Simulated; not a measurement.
# Fe4C4O12, PBE: a self-consistent calculation at fixed positions

Program: an electronic-structure code (development build), plane waves with its own PAW datasets. The cell matches entry 9016410 of the Crystallography Open Database, at 1.020 times its volume per atom.

## Input

Lengths are in Å, energies in eV and positions fractional. Keys for the starting density, mixing and convergence are left out.

```yaml
crystal:
  lattice:
    - [0.0, 2.61495988, 8.89073072]
    - [-2.26461838, -1.30747994, 8.89073072]
    - [2.26461838, -1.30747994, 8.89073072]
  atoms:
    - { symbol: Fe, position: [0.0, 0.0, 0.0] }
    - { symbol: Fe, position: [0.5, 0.5, 0.5] }
    - { symbol: Fe, position: [0.25, 0.25, 0.25] }
    - { symbol: Fe, position: [0.75, 0.75, 0.75] }
    - { symbol: C, position: [0.125, 0.125, 0.125] }
    - { symbol: C, position: [0.625, 0.625, 0.625] }
    - { symbol: C, position: [0.375, 0.375, 0.375] }
    - { symbol: C, position: [0.875, 0.875, 0.875] }
    - { symbol: O, position: [0.125, 0.845, 0.405] }
    - { symbol: O, position: [0.625, 0.345, 0.905] }
    - { symbol: O, position: [0.405, 0.125, 0.845] }
    - { symbol: O, position: [0.905, 0.625, 0.345] }
    - { symbol: O, position: [0.345, 0.905, 0.625] }
    - { symbol: O, position: [0.845, 0.405, 0.125] }
    - { symbol: O, position: [0.375, 0.655, 0.095] }
    - { symbol: O, position: [0.875, 0.155, 0.595] }
    - { symbol: O, position: [0.095, 0.375, 0.655] }
    - { symbol: O, position: [0.595, 0.875, 0.155] }
    - { symbol: O, position: [0.155, 0.595, 0.875] }
    - { symbol: O, position: [0.655, 0.095, 0.375] }
kpoints:
  mp_grid: { grid: [5, 5, 5], shift: [0.0, 0.0, 0.0] }
magnetization:
  spin_polarized: true
scf:
  occupations: { method: gaussian, width: 0.011 }
hamiltonian:
  pseudopotentials: { kind: paw }
  xc: pbe
basis:
  ecutwfc: 420
```

## Result

- Free energy: -25725.0213 eV per cell, -1286.2511 eV per atom (its zero depends on the PAW datasets)
- Energy extrapolated to zero smearing: -25725.0213 eV per cell
- Valence electrons: 152
- k-points at the start of the run: 19
- Spin: collinear, with every site's spin moment under 0.01 μB

Electrons near each atom are the smooth valence density's integral over a sphere (radii in Å: Fe 1.40, C 1.06, O 0.95). The spheres may overlap, only waves up to 11 Å⁻¹ are summed, and the values aren't ionic charges.

| Atom | Electrons |
|---|---|
| Fe 1 | 16.38 |
| Fe 2 | 16.38 |
| Fe 3 | 16.38 |
| Fe 4 | 16.38 |
| C 5 | 6.21 |
| C 6 | 6.21 |
| C 7 | 6.21 |
| C 8 | 6.21 |
| O 9 | 6.04 |
| O 10 | 6.04 |
| O 11 | 6.04 |
| O 12 | 6.04 |
| O 13 | 6.04 |
| O 14 | 6.04 |
| O 15 | 6.04 |
| O 16 | 6.04 |
| O 17 | 6.04 |
| O 18 | 6.04 |
| O 19 | 6.04 |
| O 20 | 6.04 |

Long-wave Fourier components of the smooth valence density, as its integral over the cell times exp(-iG·r), in electrons:

| h k l | d, Å | Re | Im |
|---|---|---|---|
| 1 1 2 | 3.381 | 27.5 | 0.00 |
| 1 2 1 | 3.381 | 27.5 | 0.00 |
| 2 1 1 | 3.381 | 27.5 | 0.00 |
| 3 2 3 | 2.540 | 57.6 | 0.00 |
| 3 3 2 | 2.540 | 57.6 | 0.00 |
| 2 3 3 | 2.540 | 57.6 | 0.00 |
| 0 1 -1 | 2.265 | 25.0 | 0.00 |
| 1 -1 0 | 2.265 | 25.0 | 0.00 |
| 1 0 -1 | 2.265 | 25.0 | 0.00 |
| 4 4 4 | 2.223 | -9.52 | 0.00 |
| 2 1 3 | 2.018 | -28.6 | 0.00 |
| 2 3 1 | 2.018 | 28.6 | 0.00 |
| 3 1 2 | 2.018 | 28.6 | 0.00 |
| 1 2 3 | 2.018 | 28.6 | 0.00 |

This state isn't known to be the ground state.
